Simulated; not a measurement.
# Cd3N3B, PBE: a self-consistent calculation at fixed positions

Program: an electronic-structure code (development build), plane waves with its own PAW datasets. The cell is a known structure type with other elements put in, at an estimated volume. It was generated, and needn't be a real material.

## Input

Lengths are in Å, energies in eV and positions fractional. Keys for the starting density, mixing and convergence are left out.

```yaml
crystal:
  lattice:
    - [3.380949, 0.0, 0.0]
    - [0.0, 3.424996, 0.0]
    - [0.0, 0.0, 8.416576]
  atoms:
    - { symbol: Cd, position: [0.0, 0.0, 0.0] }
    - { symbol: Cd, position: [0.5, 0.5, 0.267] }
    - { symbol: Cd, position: [0.5, 0.5, 0.733] }
    - { symbol: "N", position: [0.5, 0.5, 0.0] }
    - { symbol: "N", position: [0.0, 0.0, 0.3263] }
    - { symbol: "N", position: [0.0, 0.0, 0.6737] }
    - { symbol: B, position: [0.0, 0.0, 0.5] }
kpoints:
  mp_grid: { grid: [5, 5, 2], shift: [0.0, 0.5, 0.5] }
magnetization:
  spin_polarized: false
scf:
  occupations: { method: fermi_dirac }
  lower_state_search: "off"
hamiltonian:
  pseudopotentials: { kind: paw }
  xc: pbe
basis:
  ecutwfc: 420
```

## Result

- Free energy: -26069.2423 eV per cell, -3724.1775 eV per atom (its zero depends on the PAW datasets)
- Energy extrapolated to zero smearing: -26069.2300 eV per cell
- Valence electrons: 78
- k-points at the start of the run: 9
- Spin: not polarised

Electrons near each atom are the smooth valence density's integral over a sphere (radii in Å: Cd 1.40, N 1.02, B 1.15). The spheres may overlap, only waves up to 11 Å⁻¹ are summed, and the values aren't ionic charges.

| Atom | Electrons |
|---|---|
| Cd 1 | 18.68 |
| Cd 2 | 18.70 |
| Cd 3 | 18.70 |
| N 4 | 4.68 |
| N 5 | 4.90 |
| N 6 | 4.90 |
| B 7 | 3.57 |

Long-wave Fourier components of the smooth valence density, as its integral over the cell times exp(-iG·r), in electrons:

| h k l | d, Å | Re | Im |
|---|---|---|---|
| 0 0 1 | 8.417 | 12.6 | 0.00 |
| 0 0 2 | 4.208 | -14.0 | 0.00 |
| 0 1 0 | 3.425 | -9.26 | 0.00 |
| 1 0 0 | 3.381 | -9.23 | 0.00 |
| 0 1 1 | 3.172 | 8.60 | 0.00 |
| 0 1 -1 | 3.172 | 8.60 | 0.00 |
| 1 0 1 | 3.137 | 8.57 | 0.00 |
| 1 0 -1 | 3.137 | 8.57 | 0.00 |
| 0 0 3 | 2.805 | 29.7 | 0.00 |
| 0 1 2 | 2.656 | 30.8 | 0.00 |
| 0 1 -2 | 2.656 | 30.8 | 0.00 |
| 1 0 2 | 2.636 | 30.6 | 0.00 |
| 1 0 -2 | 2.636 | 30.6 | 0.00 |
| 1 1 0 | 2.406 | 42.9 | 0.00 |

This state isn't known to be the ground state.
